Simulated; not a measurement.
# CrHg2Cl6, r2SCAN: a self-consistent calculation at fixed positions

Program: an electronic-structure code (development build), plane waves with its own PAW datasets. The cell is a known structure type with other elements put in, at an estimated volume. It was generated, and needn't be a real material.

## Input

Lengths are in Å, energies in eV and positions fractional. Keys for the starting density, mixing and convergence are left out.

```yaml
crystal:
  lattice:
    - [0.0, 4.88752487, 4.88752487]
    - [4.88752487, 0.0, 4.88752487]
    - [4.88752487, 4.88752487, 0.0]
  atoms:
    - { symbol: Cr, position: [0.0, 0.0, 0.0] }
    - { symbol: Hg, position: [0.25, 0.25, 0.25] }
    - { symbol: Hg, position: [0.75, 0.75, 0.75] }
    - { symbol: Cl, position: [0.76, 0.24, 0.24] }
    - { symbol: Cl, position: [0.24, 0.76, 0.24] }
    - { symbol: Cl, position: [0.24, 0.76, 0.76] }
    - { symbol: Cl, position: [0.76, 0.24, 0.76] }
    - { symbol: Cl, position: [0.24, 0.24, 0.76] }
    - { symbol: Cl, position: [0.76, 0.76, 0.24] }
kpoints:
  mp_grid: { grid: [3, 3, 3], shift: [0.0, 0.0, 0.0] }
magnetization:
  spin_polarized: false
scf:
  occupations: { method: gaussian, width: 0.0374 }
  lower_state_search: "off"
hamiltonian:
  pseudopotentials: { kind: paw }
  xc: r2scan
basis:
  ecutwfc: 500
```

## Result

- Free energy: -37544.4729 eV per cell, -4171.6081 eV per atom (its zero depends on the PAW datasets)
- Energy extrapolated to zero smearing: -37544.4687 eV per cell
- Valence electrons: 96
- k-points at the start of the run: 4
- Spin: not polarised

Electrons near each atom are the smooth valence density's integral over a sphere (radii in Å: Cr 1.40, Hg 1.40, Cl 1.28). The spheres may overlap, only waves up to 11 Å⁻¹ are summed, and the values aren't ionic charges.

| Atom | Electrons |
|---|---|
| Cr 1 | 13.31 |
| Hg 2 | 18.29 |
| Hg 3 | 18.29 |
| Cl 4 | 6.14 |
| Cl 5 | 6.14 |
| Cl 6 | 6.14 |
| Cl 7 | 6.14 |
| Cl 8 | 6.14 |
| Cl 9 | 6.14 |

Long-wave Fourier components of the smooth valence density, as its integral over the cell times exp(-iG·r), in electrons:

| h k l | d, Å | Re | Im |
|---|---|---|---|
| 0 0 1 | 5.644 | 14.3 | 0.00 |
| 0 1 0 | 5.644 | 14.3 | 0.00 |
| 1 0 0 | 5.644 | 14.3 | 0.00 |
| 1 1 1 | 5.644 | 14.3 | 0.00 |
| 0 1 1 | 4.888 | -10.4 | 0.00 |
| 1 0 1 | 4.888 | -10.4 | 0.00 |
| 1 1 0 | 4.888 | -10.4 | 0.00 |
| 1 -1 0 | 3.456 | 29.5 | 0.00 |
| 1 2 1 | 3.456 | 29.5 | 0.00 |
| 2 1 1 | 3.456 | 29.5 | 0.00 |
| 0 1 -1 | 3.456 | 29.5 | 0.00 |
| 1 0 -1 | 3.456 | 29.5 | 0.00 |
| 1 1 2 | 3.456 | 29.5 | 0.00 |
| 0 2 1 | 2.947 | 8.65 | 0.00 |

This state isn't known to be the ground state.
